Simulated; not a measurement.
# Pt4Ga4, PBE: a self-consistent calculation at fixed positions

Program: an electronic-structure code (development build), plane waves with its own PAW datasets. The cell is a known structure type with other elements put in, then strained and with its atoms displaced. It was generated, and needn't be a real material.

## Input

Lengths are in Å, energies in eV and positions fractional. Keys for the starting density, mixing and convergence are left out.

```yaml
crystal:
  lattice:
    - [6.265879, -0.023233, 0.144878]
    - [-0.022761, 6.1269, -0.059962]
    - [0.077478, -0.032732, 3.344234]
  atoms:
    - { symbol: Pt, position: [0.200812, 0.015953, 0.189159] }
    - { symbol: Pt, position: [0.83947, 0.012434, 0.714179] }
    - { symbol: Pt, position: [0.612362, 0.499794, 0.712028] }
    - { symbol: Pt, position: [0.297605, 0.46102, 0.233367] }
    - { symbol: Ga, position: [0.571927, 0.216036, 0.278961] }
    - { symbol: Ga, position: [0.419554, 0.803719, 0.725108] }
    - { symbol: Ga, position: [0.067328, 0.302378, 0.764843] }
    - { symbol: Ga, position: [0.90865, 0.709346, 0.177908] }
kpoints:
  mp_grid: { grid: [3, 3, 5], shift: [0.5, 0.0, 0.0] }
magnetization:
  spin_polarized: false
scf:
  occupations: { method: fermi_dirac }
  lower_state_search: "off"
hamiltonian:
  pseudopotentials: { kind: paw }
  xc: pbe
basis:
  ecutwfc: 420
```

## Result

- Free energy: -65225.9418 eV per cell, -8153.2427 eV per atom (its zero depends on the PAW datasets)
- Energy extrapolated to zero smearing: -65225.8725 eV per cell
- Valence electrons: 124
- k-points at the start of the run: 23
- Spin: not polarised

Electrons near each atom are the smooth valence density's integral over a sphere (radii in Å: Pt 1.40, Ga 1.40). The spheres may overlap, only waves up to 11 Å⁻¹ are summed, and the values aren't ionic charges.

| Atom | Electrons |
|---|---|
| Pt 1 | 17.22 |
| Pt 2 | 17.19 |
| Pt 3 | 17.39 |
| Pt 4 | 17.35 |
| Ga 5 | 12.69 |
| Ga 6 | 12.50 |
| Ga 7 | 12.71 |
| Ga 8 | 12.12 |

Long-wave Fourier components of the smooth valence density, as its integral over the cell times exp(-iG·r), in electrons:

| h k l | d, Å | Re | Im |
|---|---|---|---|
| 1 0 0 | 6.261 | -3.74 | -5.59 |
| 0 1 0 | 6.126 | -0.03 | -6.84 |
| 1 -1 0 | 4.393 | 19.9 | 1.64 |
| 1 1 0 | 4.364 | 11.8 | 1.71 |
| 0 0 1 | 3.341 | 2.07 | 1.29 |
| 2 0 0 | 3.130 | -1.02 | 0.93 |
| 0 2 0 | 3.063 | 11.9 | 4.42 |
| 1 0 1 | 3.006 | -11.0 | -7.63 |
| 0 1 -1 | 2.957 | 4.53 | 2.14 |
| 0 1 1 | 2.910 | -2.44 | 3.46 |
| 1 0 -1 | 2.893 | 26.6 | -6.03 |
| 2 -1 0 | 2.795 | 19.7 | 8.62 |
| 2 1 0 | 2.780 | -32.0 | 9.17 |
| 1 -2 0 | 2.759 | -14.2 | -1.32 |

This state isn't known to be the ground state.
